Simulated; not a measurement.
# Tb2Cl2O4H4, PBE: a self-consistent calculation at fixed positions

Program: an electronic-structure code (development build), plane waves with its own PAW datasets. The cell is a slab in vacuum. It was generated, and needn't be a real material.

## Input

Lengths are in Å, energies in eV and positions fractional. Keys for the starting density, mixing and convergence are left out.

```yaml
crystal:
  lattice:
    - [3.605832, 0.0, 0.0]
    - [0.040624, 6.646185, 0.0]
    - [0.0, 0.0, 17.707845]
  atoms:
    - { symbol: Tb, position: [0.280884, 0.931759, 0.179843] }
    - { symbol: Tb, position: [0.792017, 0.544209, 0.304131] }
    - { symbol: Cl, position: [0.74485, 0.246435, 0.157679] }
    - { symbol: Cl, position: [0.254116, 0.565111, 0.007429] }
    - { symbol: O, position: [0.760971, 0.79106, 0.114071] }
    - { symbol: O, position: [0.259552, 0.028577, 0.051534] }
    - { symbol: H, position: [0.747097, 0.636845, 0.12222] }
    - { symbol: H, position: [0.258055, 0.178342, 0.0456] }
    - { symbol: O, position: [0.764956, 0.871792, 0.258284] }
    - { symbol: O, position: [0.271634, 0.583666, 0.220927] }
    - { symbol: H, position: [0.780755, 0.975838, 0.300215] }
    - { symbol: H, position: [0.269518, 0.494431, 0.184144] }
kpoints:
  mp_grid: { grid: [5, 3, 1], shift: [0.5, 0.5, 0.0] }
magnetization:
  spin_polarized: false
scf:
  occupations: { method: fermi_dirac }
  lower_state_search: "off"
hamiltonian:
  pseudopotentials: { kind: paw }
  xc: pbe
basis:
  ecutwfc: 420
```

## Result

- Free energy: -24373.5396 eV per cell, -2031.1283 eV per atom (its zero depends on the PAW datasets)
- Energy extrapolated to zero smearing: -24372.6622 eV per cell
- Valence electrons: 80
- k-points at the start of the run: 8
- Spin: not polarised

Electrons near each atom are the smooth valence density's integral over a sphere (radii in Å: Tb 1.40, Cl 1.28, O 0.95, H 0.66). The spheres may overlap, only waves up to 11 Å⁻¹ are summed, and the values aren't ionic charges.

| Atom | Electrons |
|---|---|
| Tb 1 | 16.93 |
| Tb 2 | 16.91 |
| Cl 3 | 6.23 |
| Cl 4 | 5.93 |
| O 5 | 5.70 |
| O 6 | 5.60 |
| H 7 | 0.90 |
| H 8 | 0.97 |
| O 9 | 5.84 |
| O 10 | 5.96 |
| H 11 | 0.94 |
| H 12 | 1.30 |

Long-wave Fourier components of the smooth valence density, as its integral over the cell times exp(-iG·r), in electrons:

| h k l | d, Å | Re | Im |
|---|---|---|---|
| 0 0 1 | 17.708 | 25.3 | -60.7 |
| 0 0 2 | 8.854 | -27.3 | -21.5 |
| 0 1 0 | 6.646 | -0.36 | 19.4 |
| 0 1 1 | 6.222 | 27.0 | 3.69 |
| 0 1 -1 | 6.222 | -5.10 | 3.80 |
| 0 0 3 | 5.903 | -4.00 | 11.4 |
| 0 1 2 | 5.315 | 5.67 | -31.6 |
| 0 1 -2 | 5.315 | 0.17 | 11.1 |
| 0 0 4 | 4.427 | 7.26 | -1.84 |
| 0 1 3 | 4.413 | -29.6 | -9.05 |
| 0 1 -3 | 4.413 | -15.8 | 8.85 |
| 0 1 4 | 3.684 | -6.97 | 19.7 |
| 0 1 -4 | 3.684 | -9.05 | -11.0 |
| 1 0 0 | 3.606 | 0.46 | -0.06 |

This state isn't known to be the ground state.
